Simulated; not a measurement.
# Cl2Ba2H2, a composed functional: a self-consistent calculation at fixed positions

Program: an electronic-structure code (development build), plane waves with its own PAW datasets. The cell is a known structure type with other elements put in, then strained and with its atoms displaced. It was generated, and needn't be a real material.

## Input

Lengths are in Å, energies in eV and positions fractional. Keys for the starting density, mixing and convergence are left out.

```yaml
crystal:
  lattice:
    - [4.446118, 0.083704, 0.008609]
    - [0.083704, 4.571394, 0.072508]
    - [0.014038, 0.118233, 7.285224]
  atoms:
    - { symbol: Cl, position: [0.23207, 0.23794, 0.65016] }
    - { symbol: Cl, position: [0.73867, 0.795734, 0.341761] }
    - { symbol: Ba, position: [0.256715, 0.238379, 0.184206] }
    - { symbol: Ba, position: [0.713761, 0.703224, 0.829055] }
    - { symbol: H, position: [0.746173, 0.253449, 0.001769] }
    - { symbol: H, position: [0.256452, 0.737127, 0.988742] }
kpoints:
  mp_grid: { grid: [4, 4, 3], shift: [0.5, 0.5, 0.0] }
magnetization:
  spin_polarized: false
scf:
  occupations: { method: fermi_dirac }
  lower_state_search: "off"
hamiltonian:
  pseudopotentials: { kind: paw }
  xc: { exchange: { rpbe: 0.79, slater: 0.21 }, correlation: pbe }
basis:
  ecutwfc: 420
```

## Result

- Free energy: -13998.8113 eV per cell, -2333.1352 eV per atom (its zero depends on the PAW datasets)
- Energy extrapolated to zero smearing: -13998.8113 eV per cell
- Valence electrons: 36
- k-points at the start of the run: 24
- Spin: not polarised

Electrons near each atom are the smooth valence density's integral over a sphere (radii in Å: Cl 1.28, Ba 1.40, H 0.66). The spheres may overlap, only waves up to 11 Å⁻¹ are summed, and the values aren't ionic charges.

| Atom | Electrons |
|---|---|
| Cl 1 | 6.19 |
| Cl 2 | 6.20 |
| Ba 3 | 7.34 |
| Ba 4 | 7.36 |
| H 5 | 0.66 |
| H 6 | 0.66 |

Long-wave Fourier components of the smooth valence density, as its integral over the cell times exp(-iG·r), in electrons:

| h k l | d, Å | Re | Im |
|---|---|---|---|
| 0 0 1 | 7.282 | 1.91 | -0.40 |
| 0 1 0 | 4.567 | 0.55 | -0.45 |
| 1 0 0 | 4.444 | -1.39 | -0.12 |
| 0 1 1 | 3.926 | -2.87 | -1.92 |
| 0 1 -1 | 3.815 | -0.43 | 3.00 |
| 1 0 1 | 3.798 | -1.71 | 0.43 |
| 1 0 -1 | 3.788 | 0.12 | 0.57 |
| 0 0 2 | 3.641 | -6.99 | 0.40 |
| 1 1 0 | 3.246 | -13.3 | -1.90 |
| 1 -1 0 | 3.128 | 12.9 | 0.87 |
| 1 1 1 | 2.992 | 5.36 | -0.19 |
| 1 1 -1 | 2.938 | 0.28 | -1.43 |
| 1 -1 -1 | 2.895 | -3.22 | -0.83 |
| 0 1 2 | 2.893 | -11.4 | -0.11 |

This state isn't known to be the ground state.
